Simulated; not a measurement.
# Fe2Cs2S4, r2SCAN with spin-orbit coupling: a self-consistent calculation at fixed positions

Program: an electronic-structure code (development build), plane waves with its own PAW datasets. The cell is a known structure type with other elements put in, then strained and with its atoms displaced. It was generated, and needn't be a real material.

## Input

Lengths are in Å, energies in eV and positions fractional. Keys for the starting density, mixing and convergence are left out.

```yaml
crystal:
  lattice:
    - [3.602832, 5.839677, 0.017267]
    - [3.519958, -5.787737, -0.170287]
    - [2.243648, -0.066686, -5.185267]
  atoms:
    - { symbol: Fe, position: [0.991363, 0.987467, 0.762617], spin: 4, spin_axis: [0.39709, -0.0118, -0.9177] }
    - { symbol: Fe, position: [0.000102, 0.981051, 0.266169], spin: -4, spin_axis: [0.39709, -0.0118, -0.9177] }
    - { symbol: Cs, position: [0.362146, 0.650801, 0.742376] }
    - { symbol: Cs, position: [0.652576, 0.349388, 0.262516] }
    - { symbol: S, position: [0.304746, 0.09026, 0.894874] }
    - { symbol: S, position: [0.896169, 0.671723, 0.595276] }
    - { symbol: S, position: [0.713347, 0.918548, 0.08108] }
    - { symbol: S, position: [0.09127, 0.315366, 0.394884] }
kpoints:
  mp_grid: { grid: [3, 3, 4], shift: [0.5, 0.0, 0.0] }
magnetization:
  noncollinear: true
  spin_orbit: true
scf:
  occupations: { method: gaussian, width: 0.0476 }
hamiltonian:
  pseudopotentials: { kind: paw_fr }
  xc: r2scan
basis:
  ecutwfc: 500
```

## Result

- Free energy: -23945.5105 eV per cell, -2993.1888 eV per atom (its zero depends on the PAW datasets)
- Energy extrapolated to zero smearing: -23945.5105 eV per cell
- Valence electrons: 74
- k-points at the start of the run: 36
- Spin: spinor wavefunctions
- Total spin moment of the cell: about (0.0, 0.0, 0.0) μB

Electrons near each atom are the smooth valence density's integral over a sphere (radii in Å: Fe 1.40, Cs 1.40, S 1.32). The spheres may overlap, only waves up to 11 Å⁻¹ are summed, and the values aren't ionic charges. The spin moments are the program's own, under a smooth weight round each atom that overlaps its neighbours', so an atom can show some of a neighbour's spin and they needn't add up to the total.

| Atom | Electrons | Spin moment (x, y, z), μB |
|---|---|---|
| Fe 1 | 15.63 | 1.31, -0.04, -3.02 |
| Fe 2 | 15.60 | -1.31, 0.04, 3.03 |
| Cs 3 | 6.71 | 0.00, 0.00, 0.00 |
| Cs 4 | 6.72 | 0.00, 0.00, 0.00 |
| S 5 | 5.37 | 0.01, 0.00, -0.02 |
| S 6 | 5.42 | -0.04, 0.00, 0.10 |
| S 7 | 5.45 | 0.04, 0.00, -0.08 |
| S 8 | 5.31 | 0.00, 0.00, -0.01 |

Long-wave Fourier components of the smooth valence density, as the integral over the cell of the density times exp(-iG·r), in electrons:

| h k l | d, Å | Re | Im |
|---|---|---|---|
| 1 -1 0 | 5.811 | 28.9 | -1.95 |
| 1 0 0 | 5.721 | 25.9 | 1.57 |
| 0 1 0 | 5.594 | 24.9 | 2.37 |
| 0 0 1 | 5.134 | -0.85 | 0.39 |
| 0 1 1 | 4.783 | -1.07 | 0.47 |
| 1 0 1 | 4.741 | 1.87 | -1.09 |
| 1 -1 -1 | 3.911 | 1.97 | 0.17 |
| 1 -1 1 | 3.787 | -0.95 | 1.07 |
| 1 1 1 | 3.468 | 0.54 | 0.29 |
| 2 -1 0 | 3.364 | 28.7 | -0.97 |
| 1 0 -1 | 3.288 | -11.6 | 0.80 |
| 1 -2 0 | 3.286 | 28.3 | -4.09 |
| 1 1 0 | 3.237 | 20.7 | 2.58 |
| 0 1 -1 | 3.226 | 12.9 | -0.30 |

This state isn't known to be the ground state.
